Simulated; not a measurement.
# Nb5Ni4Li4, a composed functional: a self-consistent calculation at fixed positions

Program: an electronic-structure code (development build), plane waves with its own PAW datasets. The cell is a known structure type with other elements put in, then strained and with its atoms displaced. It was generated, and needn't be a real material.

## Input

Lengths are in Å, energies in eV and positions fractional. Keys for the starting density, mixing and convergence are left out.

```yaml
crystal:
  lattice:
    - [-0.004958, 0.002912, 3.281418]
    - [4.598162, -4.638722, 1.629622]
    - [4.592596, 4.628198, -1.643591]
  atoms:
    - { symbol: Nb, position: [0.50412, 0.98865, 0.993703] }
    - { symbol: Nb, position: [0.131998, 0.075574, 0.334897] }
    - { symbol: Nb, position: [0.199513, 0.669662, 0.048382] }
    - { symbol: Nb, position: [0.862662, 0.930824, 0.672392] }
    - { symbol: Nb, position: [0.808215, 0.323505, 0.93401] }
    - { symbol: Ni, position: [0.387036, 0.706386, 0.46958] }
    - { symbol: Ni, position: [0.079292, 0.532438, 0.683127] }
    - { symbol: Ni, position: [0.590523, 0.319159, 0.528061] }
    - { symbol: Ni, position: [0.904898, 0.486305, 0.307871] }
    - { symbol: Li, position: [0.247126, 0.204188, 0.678123] }
    - { symbol: Li, position: [0.450989, 0.327581, 0.211882] }
    - { symbol: Li, position: [0.789122, 0.803399, 0.319588] }
    - { symbol: Li, position: [0.574721, 0.685556, 0.794202] }
kpoints:
  mp_grid: { grid: [6, 3, 3], shift: [0.5, 0.5, 0.0] }
magnetization:
  spin_polarized: false
scf:
  occupations: { method: gaussian, width: 0.0355 }
  lower_state_search: "off"
hamiltonian:
  pseudopotentials: { kind: paw }
  xc: { exchange: r2scan, correlation: pbesol }
basis:
  ecutwfc: 500
```

## Result

- Free energy: -47064.5634 eV per cell, -3620.3510 eV per atom (its zero depends on the PAW datasets)
- Energy extrapolated to zero smearing: -47064.5596 eV per cell
- Valence electrons: 149
- k-points at the start of the run: 27
- Spin: not polarised

Electrons near each atom are the smooth valence density's integral over a sphere (radii in Å: Nb 1.40, Ni 1.38, Li 1.40). The spheres may overlap, only waves up to 11 Å⁻¹ are summed, and the values aren't ionic charges.

| Atom | Electrons |
|---|---|
| Nb 1 | 11.97 |
| Nb 2 | 11.72 |
| Nb 3 | 11.80 |
| Nb 4 | 11.85 |
| Nb 5 | 11.70 |
| Ni 6 | 18.36 |
| Ni 7 | 18.35 |
| Ni 8 | 18.33 |
| Ni 9 | 18.29 |
| Li 10 | 4.94 |
| Li 11 | 4.96 |
| Li 12 | 5.08 |
| Li 13 | 5.15 |

Long-wave Fourier components of the smooth valence density, as its integral over the cell times exp(-iG·r), in electrons:

| h k l | d, Å | Re | Im |
|---|---|---|---|
| 0 1 0 | 6.534 | -24.8 | 3.14 |
| 0 0 1 | 6.519 | -25.8 | 1.21 |
| 0 1 -1 | 4.635 | 14.6 | -1.03 |
| 0 1 1 | 4.595 | 14.1 | 0.41 |
| 0 2 0 | 3.267 | 7.94 | 0.96 |
| 0 0 2 | 3.260 | 11.1 | 1.54 |
| 1 0 0 | 3.095 | 5.33 | 0.06 |
| 1 0 -1 | 3.093 | 5.91 | 1.42 |
| 1 1 -1 | 3.092 | 8.97 | -0.34 |
| 1 1 0 | 3.087 | 4.85 | 0.09 |
| 0 2 -1 | 2.931 | 10.7 | -0.57 |
| 0 1 -2 | 2.927 | 4.93 | -1.22 |
| 0 2 1 | 2.911 | 2.42 | -1.77 |
| 0 1 2 | 2.907 | 8.42 | 2.64 |

This state isn't known to be the ground state.
